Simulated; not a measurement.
# Al2O4Cu2, r2SCAN +U: a self-consistent calculation at fixed positions

Program: an electronic-structure code (development build), plane waves with its own PAW datasets. The cell matches entry 1537362 of the Crystallography Open Database, at 1.014 times its volume per atom.

## Input

Lengths are in Å, energies in eV and positions fractional. Keys for the starting density, mixing and convergence are left out.

```yaml
crystal:
  lattice:
    - [5.92410755, 0.0, 0.0]
    - [10.45162885, 5.58065802, 0.0]
    - [5.22581443, 1.30778492, 2.46487486]
  atoms:
    - { symbol: Al, position: [0.5, 0.25, 0.5] }
    - { symbol: Al, position: [0.5, 0.75, 0.5] }
    - { symbol: O, position: [0.12, 0.06, 0.12] }
    - { symbol: O, position: [0.12, 0.56, 0.12] }
    - { symbol: O, position: [0.88, 0.44, 0.88] }
    - { symbol: O, position: [0.88, 0.94, 0.88] }
    - { symbol: Cu, position: [0.0, 0.0, 0.0] }
    - { symbol: Cu, position: [0.0, 0.5, 0.0] }
kpoints:
  mp_grid: { grid: [7, 4, 7], shift: [0.5, 0.0, 0.5] }
magnetization:
  spin_polarized: true
scf:
  occupations: { method: fermi_dirac, width: 0.0322 }
hamiltonian:
  pseudopotentials: { kind: paw }
  xc: r2scan
  hubbard:
    projectors: all-electron-ortho-atomic
    sites: [{ species: Cu, l: d, u_eff: 6.14 }]
basis:
  ecutwfc: 500
```

## Result

- Free energy: -16622.4361 eV per cell, -2077.8045 eV per atom (its zero depends on the PAW datasets)
- Energy extrapolated to zero smearing: -16622.4361 eV per cell
- Valence electrons: 68
- k-points at the start of the run: 60
- Spin: collinear, with every site's spin moment under 0.01 μB

Electrons near each atom are the smooth valence density's integral over a sphere (radii in Å: Al 1.40, O 0.95, Cu 1.40). The spheres may overlap, only waves up to 11 Å⁻¹ are summed, and the values aren't ionic charges.

| Atom | Electrons |
|---|---|
| Al 1 | 4.69 |
| Al 2 | 4.69 |
| O 3 | 5.93 |
| O 4 | 5.93 |
| O 5 | 5.93 |
| O 6 | 5.93 |
| Cu 7 | 18.39 |
| Cu 8 | 18.39 |

Long-wave Fourier components of the smooth valence density, as its integral over the cell times exp(-iG·r), in electrons:

| h k l | d, Å | Re | Im |
|---|---|---|---|
| 1 2 1 | 5.687 | 16.9 | 0.00 |
| 2 4 2 | 2.843 | 26.0 | 0.00 |
| 0 2 0 | 2.465 | 37.6 | 0.00 |
| 0 0 1 | 2.465 | 37.6 | 0.00 |
| 1 0 0 | 2.465 | 37.6 | 0.00 |
| 1 0 1 | 2.391 | 27.1 | 0.00 |
| 1 2 0 | 2.391 | 27.1 | 0.00 |
| 0 2 1 | 2.391 | 27.1 | 0.00 |
| 1 4 1 | 2.151 | 10.8 | 0.00 |
| 1 2 2 | 2.151 | 10.8 | 0.00 |
| 2 2 1 | 2.151 | 10.8 | 0.00 |
| 2 2 2 | 2.012 | 13.2 | 0.00 |
| 2 4 1 | 2.012 | 13.2 | 0.00 |
| 1 4 2 | 2.012 | 13.2 | 0.00 |

This state isn't known to be the ground state.
